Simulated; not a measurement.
# Sb3AuSi, a composed functional with spin-orbit coupling: a self-consistent calculation at fixed positions

Program: an electronic-structure code (development build), plane waves with its own PAW datasets. The cell is a crystal's, with a point defect. It was generated, and needn't be a real material.

## Input

Lengths are in Å, energies in eV and positions fractional. Keys for the starting density, mixing and convergence are left out.

```yaml
crystal:
  lattice:
    - [-3.087461, 3.147304, 3.078454]
    - [3.16013, -3.286108, 3.289926]
    - [3.083834, 3.282481, -3.217258]
  atoms:
    - { symbol: Sb, position: [0.003076, 0.532539, 0.51097] }
    - { symbol: Sb, position: [0.509578, 0.97878, 0.447102] }
    - { symbol: Sb, position: [0.477907, 0.476012, 0.000226] }
    - { symbol: Au, position: [0.970532, 0.984561, 0.970715] }
    - { symbol: Si, position: [0.024171, 0.425082, 0.999036] }
kpoints:
  mp_grid: { grid: [2, 2, 2], shift: [0, 0, 0] }
magnetization:
  noncollinear: true
  spin_orbit: true
scf:
  occupations: { method: gaussian, width: 0.1349 }
hamiltonian:
  pseudopotentials: { kind: paw_fr }
  xc:
    exchange: pbe
    correlation: pbe
    exx: { coeff: 0.431, omega: 0.132 }
basis:
  ecutwfc: 420
```

## Result

The hybrid ran on the mesh above. Its free energy and density were then corrected to a 4×4×4 mesh, by adding the change that a PBE run showed between the two meshes.

- Free energy: -33243.8481 eV per cell, -6648.7696 eV per atom (its zero depends on the PAW datasets)
- Valence electrons: 68
- k-points at the start of the run: 8
- Spin: spinor wavefunctions, with every site's spin moment under 0.01 μB

Electrons near each atom are the smooth valence density's integral over a sphere (radii in Å: Sb 1.40, Au 1.40, Si 1.40). The spheres may overlap, only waves up to 11 Å⁻¹ are summed, and the values aren't ionic charges.

| Atom | Electrons |
|---|---|
| Sb 1 | 12.98 |
| Sb 2 | 13.00 |
| Sb 3 | 13.14 |
| Au 4 | 17.87 |
| Si 5 | 3.60 |

Long-wave Fourier components of the smooth valence density, as its integral over the cell times exp(-iG·r), in electrons:

| h k l | d, Å | Re | Im |
|---|---|---|---|
| 0 1 -1 | 4.622 | 1.95 | -3.39 |
| 0 1 0 | 4.508 | 1.91 | 2.57 |
| 1 -1 0 | 4.478 | 2.31 | 2.59 |
| 0 0 1 | 4.476 | 6.31 | -0.19 |
| 1 0 0 | 4.426 | 5.68 | 1.31 |
| 1 0 -1 | 4.406 | 5.07 | -6.81 |
| 1 -1 1 | 3.213 | 38.7 | 6.39 |
| 1 1 -1 | 3.181 | 38.0 | -0.31 |
| 1 -1 -1 | 3.121 | 37.0 | -2.80 |
| 1 -2 1 | 2.655 | 3.10 | 0.11 |
| 0 2 -1 | 2.653 | 3.08 | 6.05 |
| 0 1 -2 | 2.633 | 0.52 | -7.79 |
| 1 1 -2 | 2.610 | 2.83 | 6.16 |
| 1 -2 0 | 2.607 | 2.60 | 6.12 |

This state isn't known to be the ground state.
